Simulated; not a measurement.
# Ti2F6, r2SCAN with spin-orbit coupling: a self-consistent calculation at fixed positions

Program: an electronic-structure code (development build), plane waves with its own PAW datasets. The cell is a known structure type with other elements put in, at an estimated volume. It was generated, and needn't be a real material.

## Input

Lengths are in Å, energies in eV and positions fractional. Keys for the starting density, mixing and convergence are left out.

```yaml
crystal:
  lattice:
    - [4.757712, 0.0, 0.0]
    - [-2.378856, 4.120303, 0.0]
    - [0.0, -2.746865, 4.512108]
  atoms:
    - { symbol: Ti, position: [0.0, 0.0, 0.0], spin: 1, spin_axis: [-0.51713, 0.27392, 0.81089] }
    - { symbol: Ti, position: [0.5, 0.0, 0.5], spin: 1, spin_axis: [-0.51713, 0.27392, 0.81089] }
    - { symbol: F, position: [0.909, 0.5, 0.75] }
    - { symbol: F, position: [0.25, 0.159, 0.75] }
    - { symbol: F, position: [0.591, 0.841, 0.75] }
    - { symbol: F, position: [0.091, 0.5, 0.25] }
    - { symbol: F, position: [0.75, 0.841, 0.25] }
    - { symbol: F, position: [0.409, 0.159, 0.25] }
kpoints:
  mp_grid: { grid: [5, 5, 4], shift: [0.0, 0.5, 0.0] }
magnetization:
  noncollinear: true
  spin_orbit: true
scf:
  occupations: { method: fermi_dirac }
hamiltonian:
  pseudopotentials: { kind: paw_fr }
  xc: r2scan
basis:
  ecutwfc: 500
```

## Result

- Free energy: -9876.8226 eV per cell, -1234.6028 eV per atom (its zero depends on the PAW datasets)
- Energy extrapolated to zero smearing: -9876.7963 eV per cell
- Valence electrons: 66
- k-points at the start of the run: 51
- Spin: spinor wavefunctions
- Total spin moment of the cell: about (-1.0, 0.6, 1.6) μB

Electrons near each atom are the smooth valence density's integral over a sphere (radii in Å: Ti 1.40, F 0.96). The spheres may overlap, only waves up to 11 Å⁻¹ are summed, and the values aren't ionic charges. The spin moments are the program's own, under a smooth weight round each atom that overlaps its neighbours', so an atom can show some of a neighbour's spin and they needn't add up to the total.

| Atom | Electrons | Spin moment (x, y, z), μB |
|---|---|---|
| Ti 1 | 11.88 | -0.43, 0.23, 0.67 |
| Ti 2 | 11.88 | -0.43, 0.23, 0.67 |
| F 3 | 6.81 | -0.05, 0.03, 0.08 |
| F 4 | 6.81 | -0.06, 0.03, 0.10 |
| F 5 | 6.81 | -0.06, 0.03, 0.10 |
| F 6 | 6.81 | -0.05, 0.03, 0.08 |
| F 7 | 6.81 | -0.06, 0.03, 0.10 |
| F 8 | 6.81 | -0.06, 0.03, 0.10 |

Long-wave Fourier components of the smooth valence density, as its integral over the cell times exp(-iG·r), in electrons:

| h k l | d, Å | Re | Im |
|---|---|---|---|
| 1 0 0 | 3.942 | -0.04 | 0.00 |
| 1 -1 0 | 3.942 | 0.04 | 0.00 |
| 0 1 0 | 3.519 | 16.9 | 0.00 |
| 1 0 -1 | 3.519 | 16.9 | 0.00 |
| 1 -1 1 | 3.519 | 16.9 | 0.00 |
| 1 0 1 | 2.615 | 12.1 | 0.00 |
| 1 -1 -1 | 2.615 | 12.1 | 0.00 |
| 0 1 -2 | 2.615 | 12.1 | 0.00 |
| 1 1 -1 | 2.379 | -2.37 | 0.00 |
| 1 -2 1 | 2.379 | -2.37 | 0.00 |
| 2 -1 0 | 2.379 | -2.30 | 0.00 |
| 1 0 -2 | 2.263 | 0.17 | 0.00 |
| 1 -1 2 | 2.263 | -0.17 | 0.00 |
| 0 0 2 | 2.256 | -15.8 | 0.00 |

This state isn't known to be the ground state.
